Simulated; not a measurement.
# Cu8Te4, r2SCAN +U: a self-consistent calculation at fixed positions

Program: an electronic-structure code (development build), plane waves with its own PAW datasets. The cell is a known structure type with other elements put in, at an estimated volume. It was generated, and needn't be a real material.

## Input

Lengths are in Å, energies in eV and positions fractional. Keys for the starting density, mixing and convergence are left out.

```yaml
crystal:
  lattice:
    - [4.13687, 0.0, 0.0]
    - [0.0, 6.745467, 0.0]
    - [0.0, 0.0, 7.417151]
  atoms:
    - { symbol: Cu, position: [0.8537, 0.11503, 0.451] }
    - { symbol: Cu, position: [0.6463, 0.88497, 0.951] }
    - { symbol: Cu, position: [0.3537, 0.38497, 0.549] }
    - { symbol: Cu, position: [0.1463, 0.61503, 0.049] }
    - { symbol: Cu, position: [0.4745, 0.77441, 0.36152] }
    - { symbol: Cu, position: [0.0255, 0.22559, 0.86152] }
    - { symbol: Cu, position: [0.9745, 0.72559, 0.63848] }
    - { symbol: Cu, position: [0.5255, 0.27441, 0.13848] }
    - { symbol: Te, position: [0.1124, 0.99787, 0.15274] }
    - { symbol: Te, position: [0.3876, 0.00213, 0.65274] }
    - { symbol: Te, position: [0.6124, 0.50213, 0.84726] }
    - { symbol: Te, position: [0.8876, 0.49787, 0.34726] }
kpoints:
  mp_grid: { grid: [4, 3, 3], shift: [0.0, 0.5, 0.0] }
magnetization:
  spin_polarized: false
scf:
  occupations: { method: fermi_dirac }
  lower_state_search: "off"
hamiltonian:
  pseudopotentials: { kind: paw }
  xc: r2scan
  hubbard:
    projectors: all-electron-ortho-atomic
    sites: [{ species: Cu, l: d, u_eff: 5.71 }]
basis:
  ecutwfc: 500
```

## Result

- Free energy: -81025.0519 eV per cell, -6752.0877 eV per atom (its zero depends on the PAW datasets)
- Energy extrapolated to zero smearing: -81025.0509 eV per cell
- Valence electrons: 216
- k-points at the start of the run: 12
- Spin: not polarised

Electrons near each atom are the smooth valence density's integral over a sphere (radii in Å: Cu 1.40, Te 1.40). The spheres may overlap, only waves up to 11 Å⁻¹ are summed, and the values aren't ionic charges.

| Atom | Electrons |
|---|---|
| Cu 1 | 18.55 |
| Cu 2 | 18.55 |
| Cu 3 | 18.55 |
| Cu 4 | 18.55 |
| Cu 5 | 18.49 |
| Cu 6 | 18.49 |
| Cu 7 | 18.49 |
| Cu 8 | 18.49 |
| Te 9 | 14.37 |
| Te 10 | 14.37 |
| Te 11 | 14.37 |
| Te 12 | 14.37 |

Eigenvalues of the Hubbard occupation matrices (for one spin):

- Cu 1 3d: 0.98 0.99 0.99 0.99 0.99
- Cu 2 3d: 0.98 0.99 0.99 0.99 0.99
- Cu 3 3d: 0.98 0.99 0.99 0.99 0.99
- Cu 4 3d: 0.98 0.99 0.99 0.99 0.99
- Cu 5 3d: 0.99 0.99 0.99 0.99 0.99
- Cu 6 3d: 0.99 0.99 0.99 0.99 0.99
- Cu 7 3d: 0.99 0.99 0.99 0.99 0.99
- Cu 8 3d: 0.99 0.99 0.99 0.99 0.99

Long-wave Fourier components of the smooth valence density, as its integral over the cell times exp(-iG·r), in electrons:

| h k l | d, Å | Re | Im |
|---|---|---|---|
| 0 1 1 | 4.990 | 0.00 | -0.08 |
| 0 1 -1 | 4.990 | 0.00 | -0.08 |
| 0 0 2 | 3.709 | 26.0 | 0.00 |
| 1 0 1 | 3.613 | 0.00 | 8.84 |
| 1 0 -1 | 3.613 | 0.00 | -8.84 |
| 1 1 0 | 3.526 | 0.00 | 7.99 |
| 1 -1 0 | 3.526 | 0.00 | 7.99 |
| 0 2 0 | 3.373 | -9.50 | 0.00 |
| 0 1 2 | 3.250 | 0.00 | -2.35 |
| 0 1 -2 | 3.250 | 0.00 | 2.35 |
| 1 1 1 | 3.185 | -2.93 | -17.0 |
| 1 1 -1 | 3.185 | -2.93 | 17.0 |
| 1 -1 1 | 3.185 | -2.93 | 17.0 |
| 1 -1 -1 | 3.185 | -2.93 | -17.0 |

This state isn't known to be the ground state.
